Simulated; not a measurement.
# Zn2PdCu, r2SCAN: a self-consistent calculation at fixed positions

Program: an electronic-structure code (development build), plane waves with its own PAW datasets. The cell is a known structure type with other elements put in, then strained and with its atoms displaced. It was generated, and needn't be a real material.

## Input

Lengths are in Å, energies in eV and positions fractional. Keys for the starting density, mixing and convergence are left out.

```yaml
crystal:
  lattice:
    - [-0.018298, 2.917577, 2.987268]
    - [2.999239, -0.031887, 3.000858]
    - [2.93842, 2.870347, 0.028932]
  atoms:
    - { symbol: Zn, position: [0.271395, 0.21367, 0.188053] }
    - { symbol: Zn, position: [0.757962, 0.823112, 0.665016] }
    - { symbol: Pd, position: [0.029038, 0.005592, 0.040994] }
    - { symbol: Cu, position: [0.609235, 0.459586, 0.433144] }
kpoints:
  mp_grid: { grid: [5, 5, 5], shift: [0.5, 0.5, 0.5] }
magnetization:
  spin_polarized: false
scf:
  occupations: { method: fermi_dirac }
  lower_state_search: "off"
hamiltonian:
  pseudopotentials: { kind: paw }
  xc: r2scan
basis:
  ecutwfc: 500
```

## Result

- Free energy: -20267.0080 eV per cell, -5066.7520 eV per atom (its zero depends on the PAW datasets)
- Energy extrapolated to zero smearing: -20266.9931 eV per cell
- Valence electrons: 61
- k-points at the start of the run: 63
- Spin: not polarised

Electrons near each atom are the smooth valence density's integral over a sphere (radii in Å: Zn 1.40, Pd 1.40, Cu 1.40). The spheres may overlap, only waves up to 11 Å⁻¹ are summed, and the values aren't ionic charges.

| Atom | Electrons |
|---|---|
| Zn 1 | 12.12 |
| Zn 2 | 12.03 |
| Pd 3 | 17.96 |
| Cu 4 | 18.90 |

Long-wave Fourier components of the smooth valence density, as its integral over the cell times exp(-iG·r), in electrons:

| h k l | d, Å | Re | Im |
|---|---|---|---|
| 0 1 0 | 3.453 | 4.04 | -5.07 |
| 1 0 0 | 3.433 | -0.02 | 7.54 |
| 1 1 1 | 3.403 | -7.99 | -6.75 |
| 0 0 1 | 3.360 | -2.87 | -10.1 |
| 1 1 0 | 2.979 | 8.84 | -5.30 |
| 0 1 1 | 2.977 | 7.22 | 0.19 |
| 1 0 1 | 2.909 | 8.78 | -14.7 |
| 1 2 1 | 2.121 | 29.6 | 0.46 |
| 1 -1 0 | 2.109 | 27.2 | -10.4 |
| 1 0 -1 | 2.091 | 24.3 | -16.9 |
| 2 1 1 | 2.087 | 28.0 | -10.3 |
| 0 1 -1 | 2.076 | 29.2 | -6.75 |
| 1 1 2 | 2.053 | 26.0 | 7.91 |
| 0 2 1 | 1.811 | -6.90 | -12.0 |

This state isn't known to be the ground state.
